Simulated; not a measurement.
# CH3, r2SCAN: a self-consistent calculation at fixed positions

Program: an electronic-structure code (development build), plane waves with its own PAW datasets. The system is an isolated atom, molecule or cluster in a periodic box.

## Input

Lengths are in Å, energies in eV and positions fractional. Keys for the starting density, mixing and convergence are left out.

```yaml
crystal:
  lattice:
    - [10.57285, 0.0, 0.0]
    - [0.0, 11.126448, 0.0]
    - [0.0, 0.0, 11.353662]
  atoms:
    - { symbol: C, position: [0.462590407, 0.528138921, 0.467990363], spin: 1.0 }
    - { symbol: H, position: [0.455641593, 0.554571317, 0.564508039] }
    - { symbol: H, position: [0.453941821, 0.432263449, 0.458080469] }
    - { symbol: H, position: [0.546058179, 0.567736551, 0.435491961] }
kpoints:
  mp_grid: { grid: [1, 1, 1], shift: [0.0, 0.0, 0.0] }
magnetization:
  spin_polarized: true
scf:
  occupations: { method: fermi_dirac, width: 0.0146 }
hamiltonian:
  pseudopotentials: { kind: paw }
  xc: r2scan
basis:
  ecutwfc: 500
```

## Result

- Free energy: -298.0890 eV per cell, -74.5222 eV per atom (its zero depends on the PAW datasets)
- Energy extrapolated to zero smearing: -298.0890 eV per cell
- Valence electrons: 7
- k-points at the start of the run: 1
- Spin: collinear
- Total spin moment of the cell: about 1.0 μB

Electrons near each atom are the smooth valence density's integral over a sphere (radii in Å: C 1.06, H 0.66). The spheres may overlap, only waves up to 11 Å⁻¹ are summed, and the values aren't ionic charges. The spin moments are the program's own, from other spheres that don't overlap.

| Atom | Electrons | Spin moment, μB |
|---|---|---|
| C 1 | 4.19 | 0.17 |
| H 2 | 0.82 | -0.01 |
| H 3 | 0.89 | 0.00 |
| H 4 | 0.92 | 0.00 |

Long-wave Fourier components of the smooth valence density, as its integral over the cell times exp(-iG·r), in electrons:

| h k l | d, Å | Re | Im |
|---|---|---|---|
| 0 0 1 | 11.354 | -6.48 | -1.04 |
| 0 1 0 | 11.126 | -6.46 | 1.02 |
| 1 0 0 | 10.573 | -6.48 | -1.20 |
| 0 1 1 | 7.947 | 6.07 | 0.03 |
| 0 1 -1 | 7.947 | 5.92 | -1.89 |
| 1 0 1 | 7.737 | 5.95 | 2.09 |
| 1 0 -1 | 7.737 | 6.07 | 0.16 |
| 1 1 0 | 7.664 | 6.04 | 0.17 |
| 1 -1 0 | 7.664 | 5.94 | 2.06 |
| 1 1 1 | 6.352 | -5.62 | -1.02 |
| 1 1 -1 | 6.352 | -5.60 | 0.64 |
| 1 -1 1 | 6.352 | -5.38 | -2.86 |
| 1 -1 -1 | 6.352 | -5.64 | -0.96 |
| 0 0 2 | 5.677 | 5.14 | 1.80 |

This state isn't known to be the ground state.
